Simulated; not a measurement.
# Fe4O8Ag4, PBE +U: a self-consistent calculation at fixed positions

Program: an electronic-structure code (development build), plane waves with its own PAW datasets. The cell matches entry 2105341 of the Crystallography Open Database, at 1.031 times its volume per atom.

## Input

Lengths are in Å, energies in eV and positions fractional. Keys for the starting density, mixing and convergence are left out.

```yaml
crystal:
  lattice:
    - [6.13994533, 0.0, 0.0]
    - [-1.53498633, 2.6586731, 0.0]
    - [0.0, 0.0, 12.52132649]
  atoms:
    - { symbol: Fe, position: [0.0, 0.0, 0.0] }
    - { symbol: Fe, position: [0.5, 0.0, 0.0] }
    - { symbol: Fe, position: [0.0, 0.0, 0.5] }
    - { symbol: Fe, position: [0.5, 0.0, 0.5] }
    - { symbol: O, position: [0.16665, 0.6667, 0.0833] }
    - { symbol: O, position: [0.66665, 0.6667, 0.0833] }
    - { symbol: O, position: [0.3333, 0.3333, 0.5833] }
    - { symbol: O, position: [0.8333, 0.3333, 0.5833] }
    - { symbol: O, position: [0.16665, 0.6667, 0.4167] }
    - { symbol: O, position: [0.66665, 0.6667, 0.4167] }
    - { symbol: O, position: [0.33335, 0.3334, 0.9167] }
    - { symbol: O, position: [0.83335, 0.3334, 0.9167] }
    - { symbol: Ag, position: [0.16665, 0.6667, 0.25] }
    - { symbol: Ag, position: [0.66665, 0.6667, 0.25] }
    - { symbol: Ag, position: [0.3333, 0.3333, 0.75] }
    - { symbol: Ag, position: [0.8333, 0.3333, 0.75] }
kpoints:
  mp_grid: { grid: [4, 7, 2], shift: [0.5, 0.5, 0.0] }
magnetization:
  spin_polarized: true
scf:
  occupations: { method: fermi_dirac, width: 0.0493 }
hamiltonian:
  pseudopotentials: { kind: paw }
  xc: pbe
  hubbard:
    projectors: all-electron-ortho-atomic
    sites: [{ species: Fe, l: d, u_eff: 3.4 }]
basis:
  ecutwfc: 420
```

## Result

- Free energy: -52811.3881 eV per cell, -3300.7118 eV per atom (its zero depends on the PAW datasets)
- Energy extrapolated to zero smearing: -52811.3881 eV per cell
- Valence electrons: 188
- k-points at the start of the run: 28 (the crystal's symmetry wasn't imposed)
- Spin: collinear
- Total spin moment of the cell: about 0.0 μB

Electrons near each atom are the smooth valence density's integral over a sphere (radii in Å: Fe 1.40, O 0.95, Ag 1.40). The spheres may overlap, only waves up to 11 Å⁻¹ are summed, and the values aren't ionic charges. The spin moments are the program's own, from other spheres that don't overlap.

| Atom | Electrons | Spin moment, μB |
|---|---|---|
| Fe 1 | 15.59 | 3.90 |
| Fe 2 | 15.59 | -3.90 |
| Fe 3 | 15.59 | -3.90 |
| Fe 4 | 15.59 | 3.90 |
| O 5 | 5.69 | 0.09 |
| O 6 | 5.69 | -0.09 |
| O 7 | 5.69 | 0.09 |
| O 8 | 5.69 | -0.09 |
| O 9 | 5.69 | -0.09 |
| O 10 | 5.69 | 0.09 |
| O 11 | 5.69 | -0.09 |
| O 12 | 5.69 | 0.09 |
| Ag 13 | 18.10 | 0.00 |
| Ag 14 | 18.10 | 0.00 |
| Ag 15 | 18.10 | 0.00 |
| Ag 16 | 18.10 | 0.00 |

Long-wave Fourier components of the smooth valence density, as its integral over the cell times exp(-iG·r), in electrons:

| h k l | d, Å | Re | Im |
|---|---|---|---|
| 0 0 2 | 6.261 | 11.9 | 0.00 |
| 0 0 4 | 3.130 | 79.5 | 0.00 |
| 2 0 0 | 2.659 | 2.24 | -0.01 |
| 2 -1 0 | 2.659 | 2.23 | -0.01 |
| 0 1 0 | 2.659 | 2.25 | 0.00 |
| 2 0 1 | 2.601 | -52.7 | -0.01 |
| 2 0 -1 | 2.601 | 52.7 | 0.02 |
| 2 -1 1 | 2.601 | 52.7 | 0.02 |
| 2 -1 -1 | 2.601 | -52.7 | -0.02 |
| 0 1 1 | 2.601 | 52.7 | 0.00 |
| 0 1 -1 | 2.601 | -52.7 | 0.00 |
| 2 0 2 | 2.447 | 52.9 | 0.01 |
| 2 0 -2 | 2.447 | 52.9 | 0.00 |
| 2 -1 2 | 2.447 | 52.9 | 0.00 |

This state isn't known to be the ground state.
